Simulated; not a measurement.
# Sn, r2SCAN: a self-consistent calculation at fixed positions

Program: an electronic-structure code (development build), plane waves with its own PAW datasets. The system is an isolated atom, molecule or cluster in a periodic box.

## Input

Lengths are in Å, energies in eV and positions fractional. Keys for the starting density, mixing and convergence are left out.

```yaml
crystal:
  lattice:
    - [8.416093, 0.0, 0.0]
    - [0.0, 9.041448, 0.0]
    - [0.0, 0.0, 11.482325]
  atoms:
    - { symbol: Sn, position: [0.386723, 0.851286, 0.798482] }
kpoints:
  mp_grid: { grid: [1, 1, 1], shift: [0.0, 0.0, 0.0] }
magnetization:
  spin_polarized: false
scf:
  occupations: { method: gaussian, width: 0.1605 }
  lower_state_search: "off"
hamiltonian:
  pseudopotentials: { kind: paw }
  xc: r2scan
basis:
  ecutwfc: 500
```

## Result

- Free energy: -6034.5378 eV per cell, -6034.5378 eV per atom (its zero depends on the PAW datasets)
- Energy extrapolated to zero smearing: -6034.4142 eV per cell
- Valence electrons: 14
- k-points at the start of the run: 1
- Spin: not polarised

Electrons near each atom are the smooth valence density's integral over a sphere (radii in Å: Sn 1.40). The spheres may overlap, only waves up to 11 Å⁻¹ are summed, and the values aren't ionic charges.

| Atom | Electrons |
|---|---|
| Sn 1 | 11.95 |

Long-wave Fourier components of the smooth valence density, as its integral over the cell times exp(-iG·r), in electrons:

| h k l | d, Å | Re | Im |
|---|---|---|---|
| 0 0 1 | 11.482 | 3.99 | 12.7 |
| 0 1 0 | 9.041 | 7.69 | 10.4 |
| 1 0 0 | 8.416 | -9.69 | -8.36 |
| 0 1 1 | 7.104 | -7.27 | 9.98 |
| 0 1 -1 | 7.104 | 11.7 | -4.02 |
| 1 0 1 | 6.788 | 4.84 | -11.2 |
| 1 0 -1 | 6.788 | -10.4 | 6.44 |
| 1 1 0 | 6.160 | 0.90 | -11.9 |
| 1 -1 0 | 6.160 | -11.6 | 2.63 |
| 0 0 2 | 5.741 | -9.53 | 6.65 |
| 1 1 1 | 5.428 | 11.1 | -2.60 |
| 1 1 -1 | 5.428 | -10.6 | -4.24 |
| 1 -1 1 | 5.428 | -5.75 | -9.87 |
| 1 -1 -1 | 5.428 | -0.94 | 11.4 |

This state isn't known to be the ground state.
